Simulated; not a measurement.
# Be4Li4Al4, a composed functional: a self-consistent calculation at fixed positions

Program: an electronic-structure code (development build), plane waves with its own PAW datasets. The cell is a known structure type with other elements put in, at an estimated volume. It was generated, and needn't be a real material.

## Input

Lengths are in Å, energies in eV and positions fractional. Keys for the starting density, mixing and convergence are left out.

```yaml
crystal:
  lattice:
    - [4.81463, 0.0, 0.0]
    - [0.0, 5.047938, 0.0]
    - [1.291201, 0.0, 5.050717]
  atoms:
    - { symbol: Be, position: [0.68802, 0.39152, 0.392] }
    - { symbol: Be, position: [0.81198, 0.89152, 0.108] }
    - { symbol: Be, position: [0.31198, 0.60848, 0.608] }
    - { symbol: Be, position: [0.18802, 0.10848, 0.892] }
    - { symbol: Li, position: [0.23485, 0.54156, 0.08928] }
    - { symbol: Li, position: [0.26515, 0.04156, 0.41072] }
    - { symbol: Li, position: [0.76515, 0.45844, 0.91072] }
    - { symbol: Li, position: [0.73485, 0.95844, 0.58928] }
    - { symbol: Al, position: [0.95138, 0.19521, 0.1993] }
    - { symbol: Al, position: [0.54862, 0.69521, 0.3007] }
    - { symbol: Al, position: [0.04862, 0.80479, 0.8007] }
    - { symbol: Al, position: [0.45138, 0.30479, 0.6993] }
kpoints:
  mp_grid: { grid: [4, 4, 4], shift: [0.0, 0.5, 0.0] }
magnetization:
  spin_polarized: false
scf:
  occupations: { method: fermi_dirac }
  lower_state_search: "off"
hamiltonian:
  pseudopotentials: { kind: paw }
  xc: { exchange: { rpbe: 0.59, b88: 0.41 }, correlation: pbesol }
basis:
  ecutwfc: 420
```

## Result

- Free energy: -3339.9561 eV per cell, -278.3297 eV per atom (its zero depends on the PAW datasets)
- Energy extrapolated to zero smearing: -3339.9122 eV per cell
- Valence electrons: 32
- k-points at the start of the run: 20
- Spin: not polarised

Electrons near each atom are the smooth valence density's integral over a sphere (radii in Å: Be 1.31, Li 1.40, Al 1.40). The spheres may overlap, only waves up to 11 Å⁻¹ are summed, and the values aren't ionic charges.

| Atom | Electrons |
|---|---|
| Be 1 | 3.08 |
| Be 2 | 3.08 |
| Be 3 | 3.08 |
| Be 4 | 3.08 |
| Li 5 | 3.44 |
| Li 6 | 3.44 |
| Li 7 | 3.44 |
| Li 8 | 3.44 |
| Al 9 | 3.25 |
| Al 10 | 3.25 |
| Al 11 | 3.25 |
| Al 12 | 3.25 |

Long-wave Fourier components of the smooth valence density, as its integral over the cell times exp(-iG·r), in electrons:

| h k l | d, Å | Re | Im |
|---|---|---|---|
| 1 0 1 | 3.949 | 3.09 | 0.00 |
| 0 1 1 | 3.570 | -3.98 | 0.00 |
| 0 1 -1 | 3.570 | -3.98 | 0.00 |
| 1 1 0 | 3.426 | 1.48 | 0.00 |
| 1 -1 0 | 3.426 | 1.48 | 0.00 |
| 1 1 1 | 3.110 | -1.28 | 0.00 |
| 1 -1 1 | 3.110 | 1.28 | 0.00 |
| 1 0 -1 | 3.069 | 3.69 | 0.00 |
| 1 1 -1 | 2.622 | 0.89 | 0.00 |
| 1 -1 -1 | 2.622 | -0.89 | 0.00 |
| 0 0 2 | 2.525 | 2.99 | 0.00 |
| 0 2 0 | 2.524 | 5.62 | 0.00 |
| 2 0 0 | 2.332 | -7.16 | 0.00 |
| 0 1 2 | 2.259 | 1.90 | 0.00 |

This state isn't known to be the ground state.
